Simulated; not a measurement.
# F6Rh2, a composed functional: a self-consistent calculation at fixed positions

Program: an electronic-structure code (development build), plane waves with its own PAW datasets. The cell is strained, with displaced atoms. It was generated, and needn't be a real material.

## Input

Lengths are in Å, energies in eV and positions fractional. Keys for the starting density, mixing and convergence are left out.

```yaml
crystal:
  lattice:
    - [2.245904, -1.571448, -4.008123]
    - [0.013127, 2.70644, -4.003089]
    - [3.026393, 1.53689, 3.967272]
  atoms:
    - { symbol: F, position: [0.886093, 0.586928, 0.724447] }
    - { symbol: F, position: [0.25327, 0.93446, 0.751475] }
    - { symbol: F, position: [0.596239, 0.22159, 0.734564] }
    - { symbol: F, position: [0.158605, 0.33488, 0.266112] }
    - { symbol: F, position: [0.783595, 0.085438, 0.241253] }
    - { symbol: F, position: [0.394632, 0.769174, 0.252701] }
    - { symbol: Rh, position: [0.949046, 0.979283, 0.009729] }
    - { symbol: Rh, position: [0.464414, 0.519164, 0.469168] }
kpoints:
  mp_grid: { grid: [3, 3, 2], shift: [0, 0, 0] }
magnetization:
  spin_polarized: false
scf:
  occupations: { method: fermi_dirac }
hamiltonian:
  pseudopotentials: { kind: paw }
  xc:
    exchange: pbe
    correlation: pbe
    exx: { coeff: 0.41, omega: 0.232 }
basis:
  ecutwfc: 420
```

## Result

The hybrid ran on the mesh above. Its free energy and density were then corrected to a 5×5×4 mesh, by adding the change that a PBE run showed between the two meshes.

- Free energy: -17651.8770 eV per cell, -2206.4846 eV per atom (its zero depends on the PAW datasets)
- Valence electrons: 76
- k-points at the start of the run: 10
- Spin: not polarised

Electrons near each atom are the smooth valence density's integral over a sphere (radii in Å: F 0.96, Rh 1.40). The spheres may overlap, only waves up to 11 Å⁻¹ are summed, and the values aren't ionic charges.

| Atom | Electrons |
|---|---|
| F 1 | 6.85 |
| F 2 | 6.76 |
| F 3 | 6.81 |
| F 4 | 6.92 |
| F 5 | 7.34 |
| F 6 | 6.87 |
| Rh 7 | 18.34 |
| Rh 8 | 17.03 |

Long-wave Fourier components of the smooth valence density, as the integral over the cell of the density times exp(-iG·r), in electrons:

| h k l | d, Å | Re | Im |
|---|---|---|---|
| 0 0 1 | 4.431 | -1.72 | -3.24 |
| 1 0 0 | 4.016 | -1.10 | -0.47 |
| 1 1 -1 | 3.995 | -0.15 | 9.44 |
| 0 1 0 | 3.976 | 4.35 | 0.40 |
| 1 1 0 | 3.564 | 22.3 | 4.25 |
| 0 1 -1 | 3.543 | 25.7 | 0.18 |
| 1 0 -1 | 3.525 | 26.2 | 4.94 |
| 1 0 1 | 2.622 | 13.6 | 5.77 |
| 1 1 -2 | 2.595 | 15.1 | 4.27 |
| 0 1 1 | 2.593 | 18.1 | 0.54 |
| 2 1 -1 | 2.428 | -1.98 | 9.66 |
| 1 2 -1 | 2.416 | 0.42 | 2.04 |
| 1 -1 0 | 2.413 | 6.92 | 4.45 |
| 1 1 1 | 2.255 | 1.10 | -1.02 |

This state isn't known to be the ground state.
